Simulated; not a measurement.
# SrAg4Te2, PBE with spin-orbit coupling: a self-consistent calculation at fixed positions

Program: an electronic-structure code (development build), plane waves with its own PAW datasets. The cell is a known structure type with other elements put in, at an estimated volume. It was generated, and needn't be a real material.

## Input

Lengths are in Å, energies in eV and positions fractional. Keys for the starting density, mixing and convergence are left out.

```yaml
crystal:
  lattice:
    - [4.885938, 0.0, 0.0]
    - [-2.442969, 4.231349, 0.0]
    - [0.0, -2.820896, 8.599143]
  atoms:
    - { symbol: Sr, position: [0.0, 0.0, 0.0] }
    - { symbol: Ag, position: [0.14193, 0.28386, 0.42579] }
    - { symbol: Ag, position: [0.85807, 0.71614, 0.57421] }
    - { symbol: Ag, position: [0.43502, 0.87004, 0.30506] }
    - { symbol: Ag, position: [0.56498, 0.12996, 0.69494] }
    - { symbol: Te, position: [0.25457, 0.50914, 0.76371] }
    - { symbol: Te, position: [0.74543, 0.49086, 0.23629] }
kpoints:
  mp_grid: { grid: [4, 5, 2], shift: [0.0, 0.0, 0.0] }
magnetization:
  noncollinear: true
  spin_orbit: true
scf:
  occupations: { method: fermi_dirac }
hamiltonian:
  pseudopotentials: { kind: paw_fr }
  xc: pbe
basis:
  ecutwfc: 420
```

## Result

- Free energy: -47883.6826 eV per cell, -6840.5261 eV per atom (its zero depends on the PAW datasets)
- Energy extrapolated to zero smearing: -47883.6266 eV per cell
- Valence electrons: 118
- k-points at the start of the run: 22
- Spin: spinor wavefunctions, with every site's spin moment under 0.01 μB

Electrons near each atom are the smooth valence density's integral over a sphere (radii in Å: Sr 1.40, Ag 1.40, Te 1.40). The spheres may overlap, only waves up to 11 Å⁻¹ are summed, and the values aren't ionic charges.

| Atom | Electrons |
|---|---|
| Sr 1 | 7.98 |
| Ag 2 | 17.95 |
| Ag 3 | 17.95 |
| Ag 4 | 17.99 |
| Ag 5 | 17.99 |
| Te 6 | 14.12 |
| Te 7 | 14.12 |

Long-wave Fourier components of the smooth valence density, as its integral over the cell times exp(-iG·r), in electrons:

| h k l | d, Å | Re | Im |
|---|---|---|---|
| 0 0 1 | 8.599 | -32.9 | 0.00 |
| 0 0 2 | 4.300 | -22.6 | 0.00 |
| 0 1 -1 | 4.176 | -3.26 | 0.00 |
| 1 0 0 | 4.176 | -3.26 | 0.00 |
| 1 -1 0 | 4.176 | -3.26 | 0.00 |
| 0 1 0 | 4.021 | -2.91 | 0.00 |
| 1 0 -1 | 4.021 | -2.91 | 0.00 |
| 1 -1 1 | 4.021 | -2.90 | 0.00 |
| 0 1 -2 | 3.538 | -0.61 | 0.00 |
| 1 0 1 | 3.538 | -0.63 | 0.00 |
| 1 -1 -1 | 3.538 | -0.65 | 0.00 |
| 0 1 1 | 3.272 | 7.51 | 0.00 |
| 1 0 -2 | 3.272 | 7.51 | 0.00 |
| 1 -1 2 | 3.272 | 7.52 | 0.00 |

This state isn't known to be the ground state.
